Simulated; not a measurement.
# Zr2N2Cl2, r2SCAN: a self-consistent calculation at fixed positions

Program: an electronic-structure code (development build), plane waves with its own PAW datasets. The cell is a known structure type with other elements put in, then strained and with its atoms displaced. It was generated, and needn't be a real material.

## Input

Lengths are in Å, energies in eV and positions fractional. Keys for the starting density, mixing and convergence are left out.

```yaml
crystal:
  lattice:
    - [4.214734, 0.067472, 0.055538]
    - [0.058702, 3.420432, 0.064439]
    - [0.117405, 0.156573, 8.255221]
  atoms:
    - { symbol: Zr, position: [0.980384, 0.505076, 0.090132] }
    - { symbol: Zr, position: [0.514639, 0.997746, 0.892279] }
    - { symbol: "N", position: [0.023821, 0.005728, 0.966129] }
    - { symbol: "N", position: [0.490205, 0.489105, 0.030255] }
    - { symbol: Cl, position: [0.002043, 0.001629, 0.358804] }
    - { symbol: Cl, position: [0.490238, 0.491449, 0.662117] }
kpoints:
  mp_grid: { grid: [4, 5, 3], shift: [0.5, 0.5, 0.5] }
magnetization:
  spin_polarized: false
scf:
  occupations: { method: fermi_dirac }
  lower_state_search: "off"
hamiltonian:
  pseudopotentials: { kind: paw }
  xc: r2scan
basis:
  ecutwfc: 500
```

## Result

- Free energy: -11338.2869 eV per cell, -1889.7145 eV per atom (its zero depends on the PAW datasets)
- Energy extrapolated to zero smearing: -11338.2869 eV per cell
- Valence electrons: 48
- k-points at the start of the run: 30
- Spin: not polarised

Electrons near each atom are the smooth valence density's integral over a sphere (radii in Å: Zr 1.40, N 1.02, Cl 1.28). The spheres may overlap, only waves up to 11 Å⁻¹ are summed, and the values aren't ionic charges.

| Atom | Electrons |
|---|---|
| Zr 1 | 10.47 |
| Zr 2 | 10.41 |
| N 3 | 5.19 |
| N 4 | 5.14 |
| Cl 5 | 6.19 |
| Cl 6 | 6.28 |

Long-wave Fourier components of the smooth valence density, as the integral over the cell of the density times exp(-iG·r), in electrons:

| h k l | d, Å | Re | Im |
|---|---|---|---|
| 0 0 1 | 8.249 | 19.2 | 1.49 |
| 1 0 0 | 4.212 | -0.06 | 0.41 |
| 0 0 2 | 4.124 | 9.72 | 1.28 |
| 1 0 1 | 3.792 | 0.21 | -13.6 |
| 1 0 -1 | 3.712 | -0.46 | 14.6 |
| 0 1 0 | 3.417 | 0.03 | -0.39 |
| 0 1 1 | 3.199 | -0.65 | 2.38 |
| 0 1 -1 | 3.116 | -0.98 | -2.36 |
| 1 0 2 | 2.986 | 2.14 | -1.85 |
| 1 0 -2 | 2.909 | 1.82 | 1.68 |
| 0 0 3 | 2.750 | 8.42 | -1.50 |
| 1 1 0 | 2.697 | 2.06 | 0.02 |
| 0 1 2 | 2.681 | -0.46 | 17.5 |
| 1 -1 0 | 2.613 | 2.03 | -0.62 |

This state isn't known to be the ground state.
